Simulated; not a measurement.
# W2Ru2O8, a composed functional: a self-consistent calculation at fixed positions

Program: an electronic-structure code (development build), plane waves with its own PAW datasets. The cell is a known structure type with other elements put in, at an estimated volume. It was generated, and needn't be a real material.

## Input

Lengths are in Å, energies in eV and positions fractional. Keys for the starting density, mixing and convergence are left out.

```yaml
crystal:
  lattice:
    - [4.787284, 0.0, 0.0]
    - [0.743239, 5.891654, 0.0]
    - [-0.214025, -0.127613, 4.959994]
  atoms:
    - { symbol: W, position: [0.02117, 0.17347, 0.25421] }
    - { symbol: W, position: [0.97883, 0.82653, 0.74579] }
    - { symbol: Ru, position: [0.4953, 0.6601, 0.2453] }
    - { symbol: Ru, position: [0.5047, 0.3399, 0.7547] }
    - { symbol: O, position: [0.249, 0.3519, 0.4239] }
    - { symbol: O, position: [0.751, 0.6481, 0.5761] }
    - { symbol: O, position: [0.2162, 0.8811, 0.4276] }
    - { symbol: O, position: [0.7838, 0.1189, 0.5724] }
    - { symbol: O, position: [0.7362, 0.3801, 0.097] }
    - { symbol: O, position: [0.2638, 0.6199, 0.903] }
    - { symbol: O, position: [0.779, 0.9073, 0.0502] }
    - { symbol: O, position: [0.221, 0.0927, 0.9498] }
kpoints:
  mp_grid: { grid: [4, 3, 4], shift: [0.5, 0.5, 0.5] }
magnetization:
  spin_polarized: false
scf:
  occupations: { method: fermi_dirac, width: 0.138 }
  lower_state_search: "off"
hamiltonian:
  pseudopotentials: { kind: paw }
  xc: { exchange: r2scan, correlation: pbe }
basis:
  ecutwfc: 500
```

## Result

- Free energy: -37118.0660 eV per cell, -3093.1722 eV per atom (its zero depends on the PAW datasets)
- Energy extrapolated to zero smearing: -37117.9238 eV per cell
- Valence electrons: 108
- k-points at the start of the run: 24
- Spin: not polarised

Electrons near each atom are the smooth valence density's integral over a sphere (radii in Å: W 1.40, Ru 1.40, O 0.95). The spheres may overlap, only waves up to 11 Å⁻¹ are summed, and the values aren't ionic charges.

| Atom | Electrons |
|---|---|
| W 1 | 13.39 |
| W 2 | 13.39 |
| Ru 3 | 15.27 |
| Ru 4 | 15.27 |
| O 5 | 5.84 |
| O 6 | 5.84 |
| O 7 | 5.83 |
| O 8 | 5.83 |
| O 9 | 5.85 |
| O 10 | 5.85 |
| O 11 | 5.78 |
| O 12 | 5.78 |

Long-wave Fourier components of the smooth valence density, as its integral over the cell times exp(-iG·r), in electrons:

| h k l | d, Å | Re | Im |
|---|---|---|---|
| 0 1 0 | 5.890 | -1.43 | 0.00 |
| 0 0 1 | 4.960 | 0.08 | 0.00 |
| 1 0 0 | 4.746 | -1.84 | 0.00 |
| 1 1 0 | 3.942 | 22.9 | 0.00 |
| 0 1 -1 | 3.843 | -0.59 | 0.00 |
| 0 1 1 | 3.747 | 0.72 | 0.00 |
| 1 0 -1 | 3.499 | 1.01 | 0.00 |
| 1 -1 0 | 3.490 | 23.9 | 0.00 |
| 1 0 1 | 3.363 | -4.79 | 0.00 |
| 1 1 -1 | 3.164 | 33.6 | 0.00 |
| 1 1 1 | 3.013 | -27.9 | 0.00 |
| 0 2 0 | 2.945 | -13.9 | 0.00 |
| 1 -1 -1 | 2.873 | -24.7 | 0.00 |
| 1 -1 1 | 2.836 | 22.8 | 0.00 |

This state isn't known to be the ground state.
